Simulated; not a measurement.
# NiCe7O16, PBEsol +U: a self-consistent calculation at fixed positions

Program: an electronic-structure code (development build), plane waves with its own PAW datasets. The cell is a crystal's, with a point defect. It was generated, and needn't be a real material.

## Input

Lengths are in Å, energies in eV and positions fractional. Keys for the starting density, mixing and convergence are left out.

```yaml
crystal:
  lattice:
    - [0.0, 5.40433317, 5.40433317]
    - [5.40433317, 0.0, 5.40433317]
    - [5.40433317, 5.40433317, 0.0]
  atoms:
    - { symbol: Ni, position: [0.0, 0.0, 0.0], spin: 2.0 }
    - { symbol: Ce, position: [0.0, 0.0, 0.5] }
    - { symbol: Ce, position: [0.0, 0.5, 0.0] }
    - { symbol: Ce, position: [0.0, 0.5, 0.5] }
    - { symbol: Ce, position: [0.5, 0.0, 0.0] }
    - { symbol: Ce, position: [0.5, 0.0, 0.5] }
    - { symbol: Ce, position: [0.5, 0.5, 0.0] }
    - { symbol: Ce, position: [0.5, 0.5, 0.5] }
    - { symbol: O, position: [0.127229438, 0.127229438, 0.127229438] }
    - { symbol: O, position: [0.127229438, 0.127229438, 0.618311687] }
    - { symbol: O, position: [0.127229438, 0.618311687, 0.127229438] }
    - { symbol: O, position: [0.125, 0.625, 0.625] }
    - { symbol: O, position: [0.618311687, 0.127229438, 0.127229438] }
    - { symbol: O, position: [0.625, 0.125, 0.625] }
    - { symbol: O, position: [0.625, 0.625, 0.125] }
    - { symbol: O, position: [0.625, 0.625, 0.625] }
    - { symbol: O, position: [0.375, 0.375, 0.375] }
    - { symbol: O, position: [0.375, 0.375, 0.875] }
    - { symbol: O, position: [0.375, 0.875, 0.375] }
    - { symbol: O, position: [0.381688313, 0.872770562, 0.872770562] }
    - { symbol: O, position: [0.875, 0.375, 0.375] }
    - { symbol: O, position: [0.872770562, 0.381688313, 0.872770562] }
    - { symbol: O, position: [0.872770562, 0.872770562, 0.381688313] }
    - { symbol: O, position: [0.872770562, 0.872770562, 0.872770562] }
kpoints:
  mp_grid: { grid: [3, 3, 3], shift: [0.0, 0.0, 0.0] }
magnetization:
  spin_polarized: true
scf:
  occupations: { method: fermi_dirac, width: 0.076 }
hamiltonian:
  pseudopotentials: { kind: paw }
  xc: pbesol
  hubbard:
    projectors: all-electron-ortho-atomic
    sites: [{ species: Ni, l: d, u_eff: 3.6 }]
basis:
  ecutwfc: 420
total_charge: -2
```

## Result

- Free energy: -60179.9547 eV per cell, -2507.4981 eV per atom (its zero depends on the PAW datasets)
- Energy extrapolated to zero smearing: -60179.9546 eV per cell
- Valence electrons: 200
- k-points at the start of the run: 14 (the crystal's symmetry wasn't imposed)
- Spin: collinear
- Total spin moment of the cell: about 2.0 μB

Electrons near each atom are the smooth valence density's integral over a sphere (radii in Å: Ni 1.38, Ce 1.40, O 0.95). The spheres may overlap, only waves up to 11 Å⁻¹ are summed, and the values aren't ionic charges. The spin moments are the program's own, from other spheres that don't overlap.

| Atom | Electrons | Spin moment, μB |
|---|---|---|
| Ni 1 | 16.78 | 1.71 |
| Ce 2 | 9.56 | 0.00 |
| Ce 3 | 9.56 | 0.00 |
| Ce 4 | 9.56 | 0.00 |
| Ce 5 | 9.56 | 0.00 |
| Ce 6 | 9.56 | 0.00 |
| Ce 7 | 9.56 | 0.00 |
| Ce 8 | 9.56 | 0.00 |
| O 9 | 5.65 | 0.04 |
| O 10 | 5.65 | 0.04 |
| O 11 | 5.65 | 0.00 |
| O 12 | 5.70 | 0.00 |
| O 13 | 5.65 | 0.04 |
| O 14 | 5.70 | 0.00 |
| O 15 | 5.70 | 0.00 |
| O 16 | 5.70 | 0.00 |
| O 17 | 5.70 | 0.00 |
| O 18 | 5.70 | 0.00 |
| O 19 | 5.70 | 0.00 |
| O 20 | 5.65 | 0.04 |
| O 21 | 5.70 | 0.00 |
| O 22 | 5.65 | 0.00 |
| O 23 | 5.65 | 0.04 |
| O 24 | 5.65 | 0.04 |

Eigenvalues of the Hubbard occupation matrices (spin up; spin down):

- Ni 1 3d: 1.00 1.00 1.00 1.00 1.00; 0.14 0.14 0.99 1.00 1.00

Long-wave Fourier components of the smooth valence density, as its integral over the cell times exp(-iG·r), in electrons:

| h k l | d, Å | Re | Im |
|---|---|---|---|
| 0 0 1 | 6.240 | 6.65 | 0.00 |
| 0 1 0 | 6.240 | 6.62 | 0.00 |
| 1 0 0 | 6.240 | 6.65 | 0.00 |
| 1 1 1 | 6.240 | 6.65 | 0.00 |
| 0 1 1 | 5.404 | 6.28 | 0.00 |
| 1 0 1 | 5.404 | 6.28 | 0.00 |
| 1 1 0 | 5.404 | 6.28 | 0.00 |
| 0 1 -1 | 3.821 | 8.34 | 0.00 |
| 1 0 -1 | 3.821 | 8.37 | 0.00 |
| 1 1 2 | 3.821 | 8.37 | 0.00 |
| 1 -1 0 | 3.821 | 8.34 | 0.00 |
| 1 2 1 | 3.821 | 8.34 | 0.00 |
| 2 1 1 | 3.821 | 8.37 | 0.00 |
| 1 1 -1 | 3.259 | 8.48 | 0.00 |

This state isn't known to be the ground state. An open f shell has many self-consistent states, and a run often ends in a higher one.
